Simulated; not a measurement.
# Cs3Cl9Mn3, PBE: a self-consistent calculation at fixed positions

Program: an electronic-structure code (development build), plane waves with its own PAW datasets. The cell is a slab in vacuum. It was generated, and needn't be a real material.

## Input

Lengths are in Å, energies in eV and positions fractional. Keys for the starting density, mixing and convergence are left out.

```yaml
crystal:
  lattice:
    - [7.303707, 0.0, 0.0]
    - [-3.622637, 9.312567, 0.0]
    - [0.0, 0.0, 17.280826]
  atoms:
    - { symbol: Cs, position: [0.46244, 0.636547, 0.180084] }
    - { symbol: Cs, position: [0.809614, 0.333762, 0.006811] }
    - { symbol: Cl, position: [0.639043, 0.540568, 0.354038] }
    - { symbol: Cl, position: [0.122192, 0.515193, 0.345166] }
    - { symbol: Cl, position: [0.93671, 0.605445, 0.173018] }
    - { symbol: Cl, position: [0.011798, 0.258419, 0.194503] }
    - { symbol: Cl, position: [0.325108, 0.312965, 0.005193] }
    - { symbol: Cl, position: [0.51929, 0.252559, 0.202139] }
    - { symbol: Cs, position: [0.093011, 0.958153, 0.088142] }
    - { symbol: Mn, position: [0.595814, 0.023194, 0.227139] }
    - { symbol: Mn, position: [0.018969, 0.753376, 0.314949] }
    - { symbol: Mn, position: [0.787443, 0.390762, 0.285605] }
    - { symbol: Cl, position: [0.878104, 0.908428, 0.284007] }
    - { symbol: Cl, position: [0.613206, 0.954468, 0.120556] }
    - { symbol: Cl, position: [0.311517, 0.861871, 0.282236] }
kpoints:
  mp_grid: { grid: [3, 2, 1], shift: [0.0, 0.0, 0.0] }
magnetization:
  spin_polarized: false
scf:
  occupations: { method: fermi_dirac }
  lower_state_search: "off"
hamiltonian:
  pseudopotentials: { kind: paw }
  xc: pbe
basis:
  ecutwfc: 420
```

## Result

- Free energy: -38433.5175 eV per cell, -2562.2345 eV per atom (its zero depends on the PAW datasets)
- Energy extrapolated to zero smearing: -38433.0426 eV per cell
- Valence electrons: 135
- k-points at the start of the run: 4
- Spin: not polarised

Electrons near each atom are the smooth valence density's integral over a sphere (radii in Å: Cs 1.40, Cl 1.28, Mn 1.40). The spheres may overlap, only waves up to 11 Å⁻¹ are summed, and the values aren't ionic charges.

| Atom | Electrons |
|---|---|
| Cs 1 | 6.70 |
| Cs 2 | 6.67 |
| Cl 3 | 6.13 |
| Cl 4 | 6.12 |
| Cl 5 | 6.15 |
| Cl 6 | 6.11 |
| Cl 7 | 6.16 |
| Cl 8 | 6.15 |
| Cs 9 | 6.67 |
| Mn 10 | 14.49 |
| Mn 11 | 14.33 |
| Mn 12 | 13.89 |
| Cl 13 | 6.23 |
| Cl 14 | 6.44 |
| Cl 15 | 6.36 |

Long-wave Fourier components of the smooth valence density, as its integral over the cell times exp(-iG·r), in electrons:

| h k l | d, Å | Re | Im |
|---|---|---|---|
| 0 0 1 | 17.281 | 21.0 | -104 |
| 0 1 0 | 9.313 | -3.43 | 1.50 |
| 0 0 2 | 8.640 | -52.9 | -3.69 |
| 0 1 1 | 8.198 | 19.8 | -17.4 |
| 0 1 -1 | 8.198 | -0.94 | -15.7 |
| 1 0 0 | 6.807 | 7.83 | 20.2 |
| 1 -1 0 | 6.792 | -23.3 | -16.8 |
| 0 1 2 | 6.334 | -14.6 | -33.4 |
| 0 1 -2 | 6.334 | 4.95 | 5.34 |
| 1 0 1 | 6.333 | 12.4 | -6.51 |
| 1 0 -1 | 6.333 | -26.6 | 5.27 |
| 1 -1 1 | 6.322 | -11.6 | 30.2 |
| 1 -1 -1 | 6.322 | 14.8 | -17.3 |
| 0 0 3 | 5.760 | 19.0 | 29.5 |

This state isn't known to be the ground state.
